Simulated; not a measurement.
# Co4Si3GaCe2, a composed functional: a self-consistent calculation at fixed positions

Program: an electronic-structure code (development build), plane waves with its own PAW datasets. The cell is a crystal's, with a point defect. It was generated, and needn't be a real material.

## Input

Lengths are in Å, energies in eV and positions fractional. Keys for the starting density, mixing and convergence are left out.

```yaml
crystal:
  lattice:
    - [-1.973159, 6.33191, 4.696692]
    - [3.952935, 0.013722, -0.014763]
    - [2.000603, 2.205171, -4.806149]
  atoms:
    - { symbol: Co, position: [0.380318, 0.287239, 0.895298] }
    - { symbol: Co, position: [0.890963, 0.249603, 0.38832] }
    - { symbol: Co, position: [0.117192, 0.769408, 0.613855] }
    - { symbol: Co, position: [0.622813, 0.727964, 0.140253] }
    - { symbol: Si, position: [0.164249, 0.349567, 0.4471] }
    - { symbol: Si, position: [0.691754, 0.422768, 0.931799] }
    - { symbol: Ga, position: [0.297068, 0.60691, 0.040369] }
    - { symbol: Si, position: [0.816385, 0.634209, 0.550888] }
    - { symbol: Ce, position: [0.010742, 0.00998, 0.02011] }
    - { symbol: Ce, position: [0.478165, 0.989782, 0.482701] }
kpoints:
  mp_grid: { grid: [3, 5, 4], shift: [0.0, 0.0, 0.0] }
magnetization:
  spin_polarized: false
scf:
  occupations: { method: fermi_dirac }
  lower_state_search: standard
hamiltonian:
  pseudopotentials: { kind: paw }
  xc: { exchange: r2scan, correlation: pbesol }
basis:
  ecutwfc: 500
```

## Result

- Free energy: -39465.8941 eV per cell, -3946.5894 eV per atom (its zero depends on the PAW datasets)
- Energy extrapolated to zero smearing: -39465.6958 eV per cell
- Valence electrons: 117
- k-points at the start of the run: 31
- Spin: not polarised

Electrons near each atom are the smooth valence density's integral over a sphere (radii in Å: Co 1.39, Si 1.40, Ga 1.40, Ce 1.40). The spheres may overlap, only waves up to 11 Å⁻¹ are summed, and the values aren't ionic charges.

| Atom | Electrons |
|---|---|
| Co 1 | 17.00 |
| Co 2 | 17.10 |
| Co 3 | 17.12 |
| Co 4 | 16.83 |
| Si 5 | 4.08 |
| Si 6 | 3.64 |
| Ga 7 | 12.77 |
| Si 8 | 3.78 |
| Ce 9 | 9.34 |
| Ce 10 | 9.30 |

Long-wave Fourier components of the smooth valence density, as its integral over the cell times exp(-iG·r), in electrons:

| h k l | d, Å | Re | Im |
|---|---|---|---|
| 1 0 0 | 7.716 | -0.49 | -10.8 |
| 0 0 1 | 5.165 | 6.94 | -6.04 |
| 1 0 -1 | 4.770 | -45.1 | -10.4 |
| 1 0 1 | 3.934 | -2.22 | -7.07 |
| 2 0 0 | 3.858 | 6.02 | 4.82 |
| 1 -1 -1 | 3.661 | 6.15 | 7.84 |
| 0 1 0 | 3.643 | -2.92 | 5.48 |
| 0 1 1 | 3.545 | -10.1 | 3.46 |
| 1 -1 0 | 3.519 | 3.24 | 7.44 |
| 2 0 -1 | 3.450 | -8.97 | 4.88 |
| 2 -1 -1 | 3.112 | 2.59 | -0.25 |
| 1 1 0 | 3.107 | 10.2 | 1.84 |
| 1 1 1 | 2.909 | -29.3 | 9.72 |
| 2 -1 0 | 2.890 | -28.9 | 0.81 |

This state isn't known to be the ground state.
